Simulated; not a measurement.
# O9B3Ca2Sr2, r2SCAN: a self-consistent calculation at fixed positions

Program: an electronic-structure code (development build), plane waves with its own PAW datasets. The cell is a known structure type with other elements put in, at an estimated volume. It was generated, and needn't be a real material.

## Input

Lengths are in Å, energies in eV and positions fractional. Keys for the starting density, mixing and convergence are left out.

```yaml
crystal:
  lattice:
    - [-5.075948, 0.0, 0.0]
    - [0.0, -5.649697, 3.638052]
    - [0.0, 5.649697, 3.638052]
  atoms:
    - { symbol: O, position: [0.5, 0.879, 0.2752] }
    - { symbol: O, position: [0.5, 0.2752, 0.879] }
    - { symbol: O, position: [0.2747, 0.87226, 0.56374] }
    - { symbol: O, position: [0.7253, 0.56374, 0.87226] }
    - { symbol: O, position: [0.7253, 0.87226, 0.56374] }
    - { symbol: O, position: [0.2747, 0.56374, 0.87226] }
    - { symbol: B, position: [0.5, 0.8768, 0.4672] }
    - { symbol: B, position: [0.5, 0.4672, 0.8768] }
    - { symbol: O, position: [0.0, 0.0437, 0.0437] }
    - { symbol: O, position: [0.0, 0.2116, 0.4142] }
    - { symbol: O, position: [0.0, 0.4142, 0.2116] }
    - { symbol: B, position: [0.0, 0.2273, 0.2273] }
    - { symbol: Ca, position: [0.0, 0.21475, 0.78111] }
    - { symbol: Ca, position: [0.0, 0.78111, 0.21475] }
    - { symbol: Sr, position: [0.5, 0.9293, 0.9293] }
    - { symbol: Sr, position: [0.0, 0.6154, 0.6154] }
kpoints:
  mp_grid: { grid: [4, 3, 3], shift: [0.5, 0.0, 0.0] }
magnetization:
  spin_polarized: false
scf:
  occupations: { method: methfessel_paxton, width: 0.1021 }
  lower_state_search: "off"
hamiltonian:
  pseudopotentials: { kind: paw }
  xc: r2scan
basis:
  ecutwfc: 500
```

## Result

- Free energy: -16362.2328 eV per cell, -1022.6395 eV per atom (its zero depends on the PAW datasets)
- Energy extrapolated to zero smearing: -16362.2315 eV per cell
- Valence electrons: 103
- k-points at the start of the run: 8
- Spin: not polarised

Electrons near each atom are the smooth valence density's integral over a sphere (radii in Å: O 0.95, B 1.15, Ca 1.40, Sr 1.40). The spheres may overlap, only waves up to 11 Å⁻¹ are summed, and the values aren't ionic charges.

| Atom | Electrons |
|---|---|
| O 1 | 5.93 |
| O 2 | 5.93 |
| O 3 | 5.96 |
| O 4 | 5.96 |
| O 5 | 5.96 |
| O 6 | 5.96 |
| B 7 | 6.26 |
| B 8 | 6.26 |
| O 9 | 5.94 |
| O 10 | 5.93 |
| O 11 | 5.93 |
| B 12 | 6.27 |
| Ca 13 | 8.40 |
| Ca 14 | 8.40 |
| Sr 15 | 8.11 |
| Sr 16 | 8.27 |

Long-wave Fourier components of the smooth valence density, as its integral over the cell times exp(-iG·r), in electrons:

| h k l | d, Å | Re | Im |
|---|---|---|---|
| 0 0 1 | 6.117 | 6.99 | 8.47 |
| 0 1 0 | 6.117 | 6.99 | 8.47 |
| 0 1 -1 | 5.650 | -9.23 | 0.00 |
| 1 0 0 | 5.076 | 15.6 | 0.00 |
| 1 0 1 | 3.906 | -7.43 | -10.3 |
| 1 0 -1 | 3.906 | -7.43 | 10.3 |
| 1 1 0 | 3.906 | -7.43 | -10.3 |
| 1 -1 0 | 3.906 | -7.43 | 10.3 |
| 1 1 -1 | 3.776 | 9.71 | 0.00 |
| 1 -1 1 | 3.776 | 9.71 | 0.00 |
| 0 1 1 | 3.638 | -1.76 | -15.5 |
| 0 1 -2 | 3.345 | -2.64 | 10.6 |
| 0 2 -1 | 3.345 | -2.64 | -10.6 |
| 0 0 2 | 3.059 | -2.83 | 8.26 |

This state isn't known to be the ground state.
